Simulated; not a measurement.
# In4As4Ca2, r2SCAN: a self-consistent calculation at fixed positions

Program: an electronic-structure code (development build), plane waves with its own PAW datasets. The cell is strained, with displaced atoms. It was generated, and needn't be a real material.

## Input

Lengths are in Å, energies in eV and positions fractional. Keys for the starting density, mixing and convergence are left out.

```yaml
crystal:
  lattice:
    - [4.027269, -0.026611, -0.005433]
    - [-2.036681, 3.677998, -0.014108]
    - [-0.023216, -0.083018, 16.922387]
  atoms:
    - { symbol: In, position: [0.340259, 0.669752, 0.173874] }
    - { symbol: In, position: [0.660912, 0.319262, 0.668057] }
    - { symbol: In, position: [0.329307, 0.657562, 0.329215] }
    - { symbol: In, position: [0.660062, 0.326037, 0.829031] }
    - { symbol: As, position: [0.34428, 0.680227, 0.605333] }
    - { symbol: As, position: [0.655945, 0.331147, 0.103883] }
    - { symbol: As, position: [0.344482, 0.675922, 0.895064] }
    - { symbol: As, position: [0.642929, 0.323343, 0.398765] }
    - { symbol: Ca, position: [0.004544, 0.024466, 0.003533] }
    - { symbol: Ca, position: [0.999932, 0.999633, 0.498485] }
kpoints:
  mp_grid: { grid: [5, 5, 1], shift: [0.0, 0.5, 0.0] }
magnetization:
  spin_polarized: false
scf:
  occupations: { method: methfessel_paxton, width: 0.1825 }
  lower_state_search: "off"
hamiltonian:
  pseudopotentials: { kind: paw }
  xc: r2scan
basis:
  ecutwfc: 500
```

## Result

- Free energy: -45556.1821 eV per cell, -4555.6182 eV per atom (its zero depends on the PAW datasets)
- Energy extrapolated to zero smearing: -45556.1822 eV per cell
- Valence electrons: 132
- k-points at the start of the run: 13
- Spin: not polarised

Electrons near each atom are the smooth valence density's integral over a sphere (radii in Å: In 1.40, As 1.40, Ca 1.40). The spheres may overlap, only waves up to 11 Å⁻¹ are summed, and the values aren't ionic charges.

| Atom | Electrons |
|---|---|
| In 1 | 11.55 |
| In 2 | 11.57 |
| In 3 | 11.56 |
| In 4 | 11.55 |
| As 5 | 14.31 |
| As 6 | 14.29 |
| As 7 | 14.28 |
| As 8 | 14.29 |
| Ca 9 | 8.46 |
| Ca 10 | 8.47 |

Long-wave Fourier components of the smooth valence density, as its integral over the cell times exp(-iG·r), in electrons:

| h k l | d, Å | Re | Im |
|---|---|---|---|
| 0 0 1 | 16.922 | -0.55 | -0.13 |
| 0 0 2 | 8.461 | 6.86 | -0.34 |
| 0 0 3 | 5.641 | -0.46 | -0.10 |
| 0 0 4 | 4.230 | -42.8 | 0.40 |
| 0 1 0 | 3.664 | -24.7 | -1.35 |
| 0 1 -1 | 3.588 | -2.66 | -1.84 |
| 0 1 1 | 3.574 | 1.85 | 0.72 |
| 1 -1 0 | 3.549 | -25.9 | 0.49 |
| 1 0 0 | 3.510 | -31.0 | -0.95 |
| 1 -1 1 | 3.475 | 2.34 | -0.80 |
| 1 -1 -1 | 3.472 | -1.89 | 2.88 |
| 1 0 -1 | 3.442 | 3.95 | 0.54 |
| 1 0 1 | 3.432 | -2.90 | 0.04 |
| 0 0 5 | 3.384 | 1.23 | -3.59 |

This state isn't known to be the ground state.
